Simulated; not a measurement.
# SnLuPd2, r2SCANh: a self-consistent calculation at fixed positions

Program: an electronic-structure code (development build), plane waves with its own PAW datasets. The cell is strained, with displaced atoms. It was generated, and needn't be a real material.

## Input

Lengths are in Å, energies in eV and positions fractional. Keys for the starting density, mixing and convergence are left out.

```yaml
crystal:
  lattice:
    - [-0.006282, 3.350451, 3.358369]
    - [3.132516, 0.051272, 3.300815]
    - [3.173388, 3.33377, 0.010399]
  atoms:
    - { symbol: Sn, position: [0.47956, 0.499186, 0.510952] }
    - { symbol: Lu, position: [0.009901, 0.987437, 0.019724] }
    - { symbol: Pd, position: [0.261823, 0.232888, 0.254962] }
    - { symbol: Pd, position: [0.747532, 0.75611, 0.762562] }
kpoints:
  mp_grid: { grid: [3, 3, 3], shift: [0, 0, 0] }
magnetization:
  spin_polarized: false
scf:
  occupations: { method: fermi_dirac }
hamiltonian:
  pseudopotentials: { kind: paw }
  xc: r2scanh
basis:
  ecutwfc: 500
```

## Result

The hybrid ran on the mesh above. Its free energy and density were then corrected to a 5×5×5 mesh, by adding the change that an r2SCAN run showed between the two meshes.

- Free energy: -34754.5440 eV per cell, -8688.6360 eV per atom (its zero depends on the PAW datasets)
- Valence electrons: 75
- k-points at the start of the run: 14
- Spin: not polarised

Electrons near each atom are the smooth valence density's integral over a sphere (radii in Å: Sn 1.40, Lu 1.40, Pd 1.40). The spheres may overlap, only waves up to 11 Å⁻¹ are summed, and the values aren't ionic charges.

| Atom | Electrons |
|---|---|
| Sn 1 | 12.45 |
| Lu 2 | 23.03 |
| Pd 3 | 17.53 |
| Pd 4 | 17.52 |

Long-wave Fourier components of the smooth valence density, as its integral over the cell times exp(-iG·r), in electrons:

| h k l | d, Å | Re | Im |
|---|---|---|---|
| 1 0 0 | 3.797 | 8.43 | -2.41 |
| 1 1 1 | 3.787 | 8.09 | -2.63 |
| 0 0 1 | 3.775 | 10.1 | -1.76 |
| 0 1 0 | 3.711 | 11.5 | 1.53 |
| 1 1 0 | 3.324 | 1.75 | 1.37 |
| 1 0 1 | 3.316 | 1.58 | -0.71 |
| 0 1 1 | 3.156 | 1.91 | -0.84 |
| 2 1 1 | 2.372 | 39.3 | -2.71 |
| 0 1 -1 | 2.324 | 38.4 | 4.98 |
| 1 0 -1 | 2.305 | 38.3 | 2.55 |
| 1 1 2 | 2.299 | 37.8 | -5.16 |
| 1 -1 0 | 2.274 | 37.6 | -2.36 |
| 1 2 1 | 2.272 | 37.7 | -0.24 |
| 2 1 0 | 2.011 | 7.77 | -1.94 |

This state isn't known to be the ground state.
